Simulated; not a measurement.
# Co2Sb2S2, PBE0: a self-consistent calculation at fixed positions

Program: an electronic-structure code (development build), plane waves with its own PAW datasets. The cell is strained, with displaced atoms. It was generated, and needn't be a real material.

## Input

Lengths are in Å, energies in eV and positions fractional. Keys for the starting density, mixing and convergence are left out.

```yaml
crystal:
  lattice:
    - [4.940506, -0.065463, 0.006915]
    - [-0.078615, 5.899105, 0.040755]
    - [0.00512, 0.025127, 3.589622]
  atoms:
    - { symbol: Co, position: [0.270499, 0.018677, 0.962702], spin: 3.0 }
    - { symbol: Co, position: [0.705932, 0.466695, 0.55743], spin: 3.0 }
    - { symbol: Sb, position: [0.031859, 0.370635, 0.00764] }
    - { symbol: Sb, position: [0.954617, 0.869933, 0.537803] }
    - { symbol: S, position: [0.420026, 0.655155, 0.895463] }
    - { symbol: S, position: [0.50872, 0.126395, 0.411518] }
kpoints:
  mp_grid: { grid: [4, 3, 5], shift: [0, 0, 0] }
magnetization:
  spin_polarized: true
scf:
  occupations: { method: fermi_dirac }
hamiltonian:
  pseudopotentials: { kind: paw }
  xc: pbe0
total_charge: -1
basis:
  ecutwfc: 420
```

## Result

- Free energy: -25017.6937 eV per cell, -4169.6156 eV per atom (its zero depends on the PAW datasets)
- Energy extrapolated to zero smearing: -25017.6873 eV per cell
- Valence electrons: 77
- k-points at the start of the run: 31
- Spin: collinear
- Total spin moment of the cell: about 1.2 μB

Electrons near each atom are the smooth valence density's integral over a sphere (radii in Å: Co 1.39, Sb 1.40, S 1.32). The spheres may overlap, only waves up to 11 Å⁻¹ are summed, and the values aren't ionic charges. The spin moments are the program's own, from other spheres that don't overlap.

| Atom | Electrons | Spin moment, μB |
|---|---|---|
| Co 1 | 17.53 | 0.74 |
| Co 2 | 17.14 | 1.21 |
| Sb 3 | 13.39 | -0.11 |
| Sb 4 | 13.25 | -0.09 |
| S 5 | 5.57 | -0.02 |
| S 6 | 5.66 | -0.02 |

Long-wave Fourier components of the smooth valence density, as its integral over the cell times exp(-iG·r), in electrons:

| h k l | d, Å | Re | Im |
|---|---|---|---|
| 0 1 0 | 5.897 | 0.85 | -4.49 |
| 1 0 0 | 4.939 | 8.86 | -1.36 |
| 1 -1 0 | 3.837 | 1.95 | -23.4 |
| 1 1 0 | 3.738 | 0.11 | -21.6 |
| 0 0 1 | 3.589 | 0.62 | 10.2 |
| 0 1 1 | 3.085 | 6.20 | -10.2 |
| 0 1 -1 | 3.047 | 12.0 | -6.77 |
| 0 2 0 | 2.949 | 21.7 | 14.7 |
| 1 0 1 | 2.908 | 1.19 | -28.4 |
| 1 0 -1 | 2.899 | 3.63 | -28.3 |
| 1 -1 -1 | 2.630 | -16.3 | 9.83 |
| 1 -1 1 | 2.613 | -3.76 | 15.6 |
| 1 1 1 | 2.604 | -9.27 | -10.4 |
| 1 1 -1 | 2.575 | -20.7 | -18.6 |

This state isn't known to be the ground state. A hybrid can settle in a wrong state on a partly filled d or f shell, so these values are doubtful.
